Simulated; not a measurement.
# Lu2Mo6, r2SCAN: a self-consistent calculation at fixed positions

Program: an electronic-structure code (development build), plane waves with its own PAW datasets. The cell is a known structure type with other elements put in, then strained and with its atoms displaced. It was generated, and needn't be a real material.

## Input

Lengths are in Å, energies in eV and positions fractional. Keys for the starting density, mixing and convergence are left out.

```yaml
crystal:
  lattice:
    - [5.184588, -0.017359, 0.037507]
    - [-0.017359, 5.186963, 0.033198]
    - [0.037507, 0.033198, 5.199798]
  atoms:
    - { symbol: Lu, position: [0.988519, 0.005421, 0.987589] }
    - { symbol: Lu, position: [0.505508, 0.498573, 0.494868] }
    - { symbol: Mo, position: [0.241794, 0.98039, 0.494528] }
    - { symbol: Mo, position: [0.489377, 0.745544, 0.00702] }
    - { symbol: Mo, position: [0.758088, 0.00922, 0.506051] }
    - { symbol: Mo, position: [0.496796, 0.256544, 0.992504] }
    - { symbol: Mo, position: [0.999369, 0.493833, 0.752637] }
    - { symbol: Mo, position: [0.998237, 0.504662, 0.263366] }
kpoints:
  mp_grid: { grid: [4, 4, 4], shift: [0.0, 0.5, 0.0] }
magnetization:
  spin_polarized: false
scf:
  occupations: { method: fermi_dirac }
  lower_state_search: "off"
hamiltonian:
  pseudopotentials: { kind: paw }
  xc: r2scan
basis:
  ecutwfc: 500
```

## Result

- Free energy: -59289.5681 eV per cell, -7411.1960 eV per atom (its zero depends on the PAW datasets)
- Energy extrapolated to zero smearing: -59289.4754 eV per cell
- Valence electrons: 134
- k-points at the start of the run: 32
- Spin: not polarised

Electrons near each atom are the smooth valence density's integral over a sphere (radii in Å: Lu 1.40, Mo 1.40). The spheres may overlap, only waves up to 11 Å⁻¹ are summed, and the values aren't ionic charges.

| Atom | Electrons |
|---|---|
| Lu 1 | 23.36 |
| Lu 2 | 23.37 |
| Mo 3 | 12.70 |
| Mo 4 | 12.69 |
| Mo 5 | 12.73 |
| Mo 6 | 12.70 |
| Mo 7 | 12.72 |
| Mo 8 | 12.71 |

Long-wave Fourier components of the smooth valence density, as its integral over the cell times exp(-iG·r), in electrons:

| h k l | d, Å | Re | Im |
|---|---|---|---|
| 0 0 1 | 5.199 | -0.83 | 1.11 |
| 0 1 0 | 5.187 | -0.89 | -0.30 |
| 1 0 0 | 5.184 | 1.15 | 1.50 |
| 1 0 1 | 3.698 | 17.4 | 2.02 |
| 0 1 1 | 3.696 | 21.4 | 1.01 |
| 1 -1 0 | 3.679 | 19.1 | 1.18 |
| 1 1 0 | 3.654 | 23.5 | 0.14 |
| 0 1 -1 | 3.648 | 18.2 | -3.21 |
| 1 0 -1 | 3.645 | 18.8 | -2.20 |
| 1 1 1 | 3.017 | -1.68 | 1.77 |
| 1 -1 1 | 3.005 | 0.58 | 3.39 |
| 1 -1 -1 | 3.002 | 1.79 | 1.78 |
| 1 1 -1 | 2.963 | 0.04 | 0.31 |
| 0 0 2 | 2.599 | 44.1 | 4.75 |

This state isn't known to be the ground state.
